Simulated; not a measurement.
# Si2LuPt2, PBE with spin-orbit coupling: a self-consistent calculation at fixed positions

Program: an electronic-structure code (development build), plane waves with its own PAW datasets. The cell matches entry 1538219 of the Crystallography Open Database, at 1.004 times its volume per atom.

## Input

Lengths are in Å, energies in eV and positions fractional. Keys for the starting density, mixing and convergence are left out.

```yaml
crystal:
  lattice:
    - [0.0, 4.101234, 0.0]
    - [4.101234, 0.0, 0.0]
    - [2.050617, 2.050617, -4.976672]
  atoms:
    - { symbol: Si, position: [0.37, 0.37, 0.26] }
    - { symbol: Si, position: [0.63, 0.63, 0.74] }
    - { symbol: Lu, position: [0.0, 0.0, 0.0] }
    - { symbol: Pt, position: [0.75, 0.25, 0.5] }
    - { symbol: Pt, position: [0.25, 0.75, 0.5] }
kpoints:
  mp_grid: { grid: [5, 5, 4], shift: [0.0, 0.0, 0.5] }
magnetization:
  noncollinear: true
  spin_orbit: true
scf:
  occupations: { method: cold, width: 0.175 }
hamiltonian:
  pseudopotentials: { kind: paw_fr }
  xc: pbe
basis:
  ecutwfc: 420
```

## Result

- Free energy: -41140.6355 eV per cell, -8228.1271 eV per atom (its zero depends on the PAW datasets)
- Energy extrapolated to zero smearing: -41140.6382 eV per cell
- Valence electrons: 69
- k-points at the start of the run: 30
- Spin: spinor wavefunctions, with every site's spin moment under 0.01 μB

Electrons near each atom are the smooth valence density's integral over a sphere (radii in Å: Si 1.40, Lu 1.40, Pt 1.40). The spheres may overlap, only waves up to 11 Å⁻¹ are summed, and the values aren't ionic charges.

| Atom | Electrons |
|---|---|
| Si 1 | 4.01 |
| Si 2 | 4.01 |
| Lu 3 | 22.79 |
| Pt 4 | 17.41 |
| Pt 5 | 17.41 |

Long-wave Fourier components of the smooth valence density, as its integral over the cell times exp(-iG·r), in electrons:

| h k l | d, Å | Re | Im |
|---|---|---|---|
| 0 0 1 | 4.977 | -8.63 | 0.00 |
| 0 1 0 | 3.792 | 16.8 | 0.00 |
| 0 1 1 | 3.792 | 16.8 | 0.00 |
| 1 0 0 | 3.792 | 16.8 | 0.00 |
| 1 0 1 | 3.792 | 16.8 | 0.00 |
| 1 1 1 | 2.900 | -2.35 | 0.00 |
| 1 -1 0 | 2.900 | -2.36 | 0.00 |
| 0 1 2 | 2.579 | 16.5 | 0.00 |
| 0 1 -1 | 2.579 | 16.5 | 0.00 |
| 1 0 2 | 2.579 | 16.5 | 0.00 |
| 1 0 -1 | 2.579 | 16.5 | 0.00 |
| 1 1 0 | 2.506 | 33.0 | 0.00 |
| 1 1 2 | 2.506 | 33.0 | 0.00 |
| 1 -1 1 | 2.506 | 33.0 | 0.00 |

This state isn't known to be the ground state.
